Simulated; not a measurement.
# S4Rh2, PBE with spin-orbit coupling: a self-consistent calculation at fixed positions

Program: an electronic-structure code (development build), plane waves with its own PAW datasets. The cell is a known structure type with other elements put in, at an estimated volume. It was generated, and needn't be a real material.

## Input

Lengths are in Å, energies in eV and positions fractional. Keys for the starting density, mixing and convergence are left out.

```yaml
crystal:
  lattice:
    - [3.703933, 0.0, 0.0]
    - [0.0, 3.703933, 0.0]
    - [0.0, 0.0, 7.556928]
  atoms:
    - { symbol: S, position: [0.0, 0.0, 0.0] }
    - { symbol: S, position: [0.5, 0.5, 0.0] }
    - { symbol: S, position: [0.5, 0.0, 0.63] }
    - { symbol: S, position: [0.0, 0.5, 0.37] }
    - { symbol: Rh, position: [0.5, 0.0, 0.27], spin: 1, spin_axis: [0.0, 0.0, 1.0] }
    - { symbol: Rh, position: [0.0, 0.5, 0.73], spin: 1, spin_axis: [0.0, 0.0, 1.0] }
kpoints:
  mp_grid: { grid: [5, 5, 3], shift: [0.5, 0.5, 0.5] }
magnetization:
  noncollinear: true
  spin_orbit: true
scf:
  occupations: { method: fermi_dirac }
hamiltonian:
  pseudopotentials: { kind: paw_fr }
  xc: pbe
basis:
  ecutwfc: 420
```

## Result

- Free energy: -16415.3726 eV per cell, -2735.8954 eV per atom (its zero depends on the PAW datasets)
- Energy extrapolated to zero smearing: -16415.3115 eV per cell
- Valence electrons: 58
- k-points at the start of the run: 12
- Spin: spinor wavefunctions, with every site's spin moment under 0.01 μB

Electrons near each atom are the smooth valence density's integral over a sphere (radii in Å: S 1.32, Rh 1.40). The spheres may overlap, only waves up to 11 Å⁻¹ are summed, and the values aren't ionic charges.

| Atom | Electrons |
|---|---|
| S 1 | 5.12 |
| S 2 | 5.12 |
| S 3 | 5.05 |
| S 4 | 5.05 |
| Rh 5 | 15.89 |
| Rh 6 | 15.89 |

Long-wave Fourier components of the smooth valence density, as its integral over the cell times exp(-iG·r), in electrons:

| h k l | d, Å | Re | Im |
|---|---|---|---|
| 0 0 1 | 7.557 | -0.71 | 0.00 |
| 0 0 2 | 3.779 | -17.7 | 0.00 |
| 0 1 1 | 3.326 | 0.00 | -18.5 |
| 0 1 -1 | 3.326 | 0.00 | 18.5 |
| 1 0 1 | 3.326 | 0.00 | 18.5 |
| 1 0 -1 | 3.326 | 0.00 | -18.5 |
| 0 1 2 | 2.645 | 0.00 | 0.79 |
| 0 1 -2 | 2.645 | 0.00 | -0.79 |
| 1 0 2 | 2.645 | 0.00 | -0.79 |
| 1 0 -2 | 2.645 | 0.00 | 0.79 |
| 1 1 0 | 2.619 | -18.7 | 0.00 |
| 1 -1 0 | 2.619 | -18.7 | 0.00 |
| 0 0 3 | 2.519 | 12.8 | 0.00 |
| 1 1 1 | 2.475 | 7.85 | 0.00 |

This state isn't known to be the ground state.
